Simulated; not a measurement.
# Te4Au2I2, revPBE0: a self-consistent calculation at fixed positions

Program: an electronic-structure code (development build), plane waves with its own PAW datasets. The cell is strained, with displaced atoms. It was generated, and needn't be a real material.

## Input

Lengths are in Å, energies in eV and positions fractional. Keys for the starting density, mixing and convergence are left out.

```yaml
crystal:
  lattice:
    - [4.109346, -0.015253, -0.026413]
    - [-0.047304, 12.321577, 0.158601]
    - [-0.030873, 0.059776, 4.730151]
  atoms:
    - { symbol: Te, position: [0.46873, 0.074532, 0.179216] }
    - { symbol: Te, position: [0.536087, 0.41144, 0.1884] }
    - { symbol: Te, position: [0.529795, 0.916256, 0.81742] }
    - { symbol: Te, position: [0.495363, 0.588629, 0.798527] }
    - { symbol: Au, position: [0.000136, 0.9912, 0.49798] }
    - { symbol: Au, position: [0.986343, 0.503537, 0.481912] }
    - { symbol: I, position: [0.992959, 0.245572, 0.768753] }
    - { symbol: I, position: [0.002363, 0.739971, 0.267953] }
kpoints:
  mp_grid: { grid: [3, 1, 3], shift: [0, 0, 0] }
magnetization:
  spin_polarized: false
scf:
  occupations: { method: fermi_dirac }
hamiltonian:
  pseudopotentials: { kind: paw }
  xc: revpbe0
basis:
  ecutwfc: 420
```

## Result

The hybrid ran on the mesh above. Its free energy and density were then corrected to a 5×2×4 mesh, by adding the change that a revPBE run showed between the two meshes.

- Free energy: -69309.8843 eV per cell, -8663.7355 eV per atom (its zero depends on the PAW datasets)
- Valence electrons: 136
- k-points at the start of the run: 5
- Spin: not polarised

Electrons near each atom are the smooth valence density's integral over a sphere (radii in Å: Te 1.40, Au 1.40, I 1.40). The spheres may overlap, only waves up to 11 Å⁻¹ are summed, and the values aren't ionic charges.

| Atom | Electrons |
|---|---|
| Te 1 | 14.06 |
| Te 2 | 14.00 |
| Te 3 | 14.09 |
| Te 4 | 13.96 |
| Au 5 | 17.92 |
| Au 6 | 17.89 |
| I 7 | 15.07 |
| I 8 | 15.09 |

Long-wave Fourier components of the smooth valence density, as its integral over the cell times exp(-iG·r), in electrons:

| h k l | d, Å | Re | Im |
|---|---|---|---|
| 0 1 0 | 12.318 | 0.29 | 2.18 |
| 0 2 0 | 6.159 | 30.8 | -0.72 |
| 0 0 1 | 4.729 | -11.7 | -1.48 |
| 0 1 1 | 4.453 | 5.79 | -2.30 |
| 0 1 -1 | 4.378 | -1.69 | -6.68 |
| 1 0 0 | 4.109 | 8.58 | 3.76 |
| 0 3 0 | 4.106 | 5.23 | 3.68 |
| 1 -1 0 | 3.906 | -1.12 | -3.55 |
| 1 1 0 | 3.889 | -0.77 | -2.86 |
| 0 2 1 | 3.798 | -18.3 | -2.56 |
| 0 2 -1 | 3.705 | -20.0 | 2.61 |
| 1 -2 0 | 3.430 | -11.1 | 3.04 |
| 1 2 0 | 3.407 | -22.0 | -0.17 |
| 0 3 1 | 3.140 | -55.1 | -4.36 |

This state isn't known to be the ground state.
